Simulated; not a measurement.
# CSBa2, a composed functional: a self-consistent calculation at fixed positions

Program: an electronic-structure code (development build), plane waves with its own PAW datasets. The cell is a known structure type with other elements put in, at an estimated volume. It was generated, and needn't be a real material.

## Input

Lengths are in Å, energies in eV and positions fractional. Keys for the starting density, mixing and convergence are left out.

```yaml
crystal:
  lattice:
    - [2.197897, 3.806866, 0.0]
    - [-2.197897, 3.806866, 0.0]
    - [-2.197897, 1.268952, 7.185524]
  atoms:
    - { symbol: C, position: [0.5, 0.0, 0.5] }
    - { symbol: S, position: [0.0, 0.0, 0.0] }
    - { symbol: Ba, position: [0.245, 0.51, 0.735] }
    - { symbol: Ba, position: [0.755, 0.49, 0.265] }
kpoints:
  mp_grid: { grid: [5, 5, 3], shift: [0.0, 0.5, 0.5] }
magnetization:
  spin_polarized: false
scf:
  occupations: { method: fermi_dirac, width: 0.0222 }
  lower_state_search: "off"
hamiltonian:
  pseudopotentials: { kind: paw }
  xc: { exchange: { slater: 0.38, rpbe: 0.62 }, correlation: lda }
basis:
  ecutwfc: 420
```

## Result

- Free energy: -13016.5667 eV per cell, -3254.1417 eV per atom (its zero depends on the PAW datasets)
- Energy extrapolated to zero smearing: -13016.5507 eV per cell
- Valence electrons: 30
- k-points at the start of the run: 24
- Spin: not polarised

Electrons near each atom are the smooth valence density's integral over a sphere (radii in Å: C 1.06, S 1.32, Ba 1.40). The spheres may overlap, only waves up to 11 Å⁻¹ are summed, and the values aren't ionic charges.

| Atom | Electrons |
|---|---|
| C 1 | 3.28 |
| S 2 | 5.35 |
| Ba 3 | 7.38 |
| Ba 4 | 7.38 |

Long-wave Fourier components of the smooth valence density, as its integral over the cell times exp(-iG·r), in electrons:

| h k l | d, Å | Re | Im |
|---|---|---|---|
| 0 0 1 | 7.186 | 0.10 | 0.00 |
| 0 1 1 | 3.749 | 1.09 | 0.00 |
| 1 0 0 | 3.749 | 1.09 | 0.00 |
| 1 1 0 | 3.749 | 1.09 | 0.00 |
| 0 0 2 | 3.593 | -2.54 | 0.00 |
| 0 1 0 | 3.590 | -2.72 | 0.00 |
| 1 0 -1 | 3.590 | -2.72 | 0.00 |
| 1 1 1 | 3.590 | -2.72 | 0.00 |
| 0 1 2 | 3.109 | 12.7 | 0.00 |
| 1 0 1 | 3.109 | 12.7 | 0.00 |
| 1 1 -1 | 3.109 | 12.7 | 0.00 |
| 0 1 -1 | 2.854 | 1.24 | 0.00 |
| 1 0 -2 | 2.854 | 1.24 | 0.00 |
| 1 1 2 | 2.854 | 1.24 | 0.00 |

This state isn't known to be the ground state.
